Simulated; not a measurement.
# ReAg2Cl5Br, a composed functional: a self-consistent calculation at fixed positions

Program: an electronic-structure code (development build), plane waves with its own PAW datasets. The cell is a crystal's, with a point defect. It was generated, and needn't be a real material.

## Input

Lengths are in Å, energies in eV and positions fractional. Keys for the starting density, mixing and convergence are left out.

```yaml
crystal:
  lattice:
    - [6.501904, -0.064752, 0.016045]
    - [-3.307028, 5.796727, 0.074398]
    - [-3.256031, 2.034573, 5.576726]
  atoms:
    - { symbol: Re, position: [0.5115, 0.485353, 0.520244] }
    - { symbol: Ag, position: [0.770642, 0.239513, 0.291836] }
    - { symbol: Ag, position: [0.212702, 0.763697, 0.680426] }
    - { symbol: Cl, position: [0.393936, 0.276992, 0.266279] }
    - { symbol: Cl, position: [0.730723, 0.854825, 0.260277] }
    - { symbol: Br, position: [0.157996, 0.623221, 0.248208] }
    - { symbol: Cl, position: [0.624212, 0.731095, 0.76523] }
    - { symbol: Cl, position: [0.25289, 0.138461, 0.745996] }
    - { symbol: Cl, position: [0.844042, 0.359916, 0.750312] }
kpoints:
  mp_grid: { grid: [4, 4, 3], shift: [0.5, 0.0, 0.0] }
magnetization:
  spin_polarized: false
scf:
  occupations: { method: fermi_dirac, width: 0.0121 }
  lower_state_search: "off"
hamiltonian:
  pseudopotentials: { kind: paw }
  xc: { exchange: slater, correlation: lda }
basis:
  ecutwfc: 420
```

## Result

- Free energy: -33441.1887 eV per cell, -3715.6876 eV per atom (its zero depends on the PAW datasets)
- Energy extrapolated to zero smearing: -33441.1861 eV per cell
- Valence electrons: 95
- k-points at the start of the run: 24
- Spin: not polarised

Electrons near each atom are the smooth valence density's integral over a sphere (radii in Å: Re 1.40, Ag 1.40, Cl 1.28, Br 1.40). The spheres may overlap, only waves up to 11 Å⁻¹ are summed, and the values aren't ionic charges.

| Atom | Electrons |
|---|---|
| Re 1 | 13.73 |
| Ag 2 | 17.96 |
| Ag 3 | 17.89 |
| Cl 4 | 6.22 |
| Cl 5 | 6.20 |
| Br 6 | 6.17 |
| Cl 7 | 6.15 |
| Cl 8 | 6.21 |
| Cl 9 | 6.27 |

Long-wave Fourier components of the smooth valence density, as its integral over the cell times exp(-iG·r), in electrons:

| h k l | d, Å | Re | Im |
|---|---|---|---|
| 0 0 1 | 5.556 | -23.9 | 0.89 |
| 1 -1 -1 | 5.418 | -11.6 | 0.89 |
| 0 1 0 | 5.397 | -11.4 | -1.56 |
| 1 0 0 | 5.351 | -9.25 | 1.87 |
| 0 1 1 | 4.805 | -14.2 | -1.26 |
| 1 -1 0 | 4.690 | -13.5 | -3.22 |
| 1 0 -1 | 4.617 | -14.8 | 0.97 |
| 1 -1 -2 | 3.381 | 29.4 | -3.74 |
| 1 0 1 | 3.376 | 28.7 | 2.85 |
| 1 -2 -1 | 3.336 | 25.6 | -2.11 |
| 0 1 -1 | 3.331 | 29.2 | 0.01 |
| 1 1 0 | 3.279 | 26.6 | 0.68 |
| 2 -1 -1 | 3.250 | 24.1 | -0.01 |
| 0 1 2 | 2.922 | 6.93 | 4.18 |

This state isn't known to be the ground state.
